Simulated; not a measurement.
# Nb3Ge3Mn3, r2SCAN: a self-consistent calculation at fixed positions

Program: an electronic-structure code (development build), plane waves with its own PAW datasets. The cell is a crystal's, with a point defect. It was generated, and needn't be a real material.

## Input

Lengths are in Å, energies in eV and positions fractional. Keys for the starting density, mixing and convergence are left out.

```yaml
crystal:
  lattice:
    - [6.62642, -0.025155, -0.110845]
    - [-3.334995, 5.566116, 0.030058]
    - [-0.061541, -0.016261, 3.667936]
  atoms:
    - { symbol: Nb, position: [0.583205, 0.002472, 0.501154] }
    - { symbol: Nb, position: [0.417368, 0.416373, 0.483408] }
    - { symbol: Ge, position: [0.020629, 0.590416, 0.494453] }
    - { symbol: Mn, position: [0.25628, 0.016219, 0.006919] }
    - { symbol: Mn, position: [0.749018, 0.755804, 0.970399] }
    - { symbol: Mn, position: [0.010962, 0.264358, 0.009331] }
    - { symbol: Ge, position: [0.316422, 0.665119, 0.958564] }
    - { symbol: Nb, position: [0.668921, 0.347509, 0.01502] }
    - { symbol: Ge, position: [0.992603, 0.973461, 0.493651] }
kpoints:
  mp_grid: { grid: [3, 3, 5], shift: [0.5, 0.0, 0.0] }
magnetization:
  spin_polarized: false
scf:
  occupations: { method: methfessel_paxton, width: 0.0297 }
  lower_state_search: "off"
hamiltonian:
  pseudopotentials: { kind: paw }
  xc: r2scan
basis:
  ecutwfc: 500
```

## Result

- Free energy: -38307.4752 eV per cell, -4256.3861 eV per atom (its zero depends on the PAW datasets)
- Energy extrapolated to zero smearing: -38307.4749 eV per cell
- Valence electrons: 126
- k-points at the start of the run: 23
- Spin: not polarised

Electrons near each atom are the smooth valence density's integral over a sphere (radii in Å: Nb 1.40, Ge 1.40, Mn 1.40). The spheres may overlap, only waves up to 11 Å⁻¹ are summed, and the values aren't ionic charges.

| Atom | Electrons |
|---|---|
| Nb 1 | 11.35 |
| Nb 2 | 11.40 |
| Ge 3 | 13.12 |
| Mn 4 | 14.88 |
| Mn 5 | 14.90 |
| Mn 6 | 14.75 |
| Ge 7 | 13.55 |
| Nb 8 | 11.90 |
| Ge 9 | 13.53 |

Long-wave Fourier components of the smooth valence density, as the integral over the cell of the density times exp(-iG·r), in electrons:

| h k l | d, Å | Re | Im |
|---|---|---|---|
| 1 -1 0 | 5.709 | 4.61 | -0.59 |
| 1 0 0 | 5.669 | 8.68 | -3.90 |
| 0 1 0 | 5.553 | 3.44 | 3.79 |
| 0 0 1 | 3.666 | 15.6 | 1.34 |
| 2 -1 0 | 3.312 | 4.29 | 10.5 |
| 1 -2 0 | 3.243 | 11.6 | -8.01 |
| 1 1 0 | 3.221 | 2.64 | -2.15 |
| 1 0 -1 | 3.127 | -4.66 | -1.20 |
| 1 -1 -1 | 3.119 | 3.39 | 3.97 |
| 0 1 -1 | 3.073 | 4.21 | -1.42 |
| 1 -1 1 | 3.051 | -2.23 | 3.88 |
| 0 1 1 | 3.047 | -6.75 | -2.73 |
| 1 0 1 | 3.033 | -4.74 | -4.22 |
| 2 -2 0 | 2.854 | 7.71 | -5.25 |

This state isn't known to be the ground state. Spin polarisation was switched off, and a magnetic state may lie much lower.
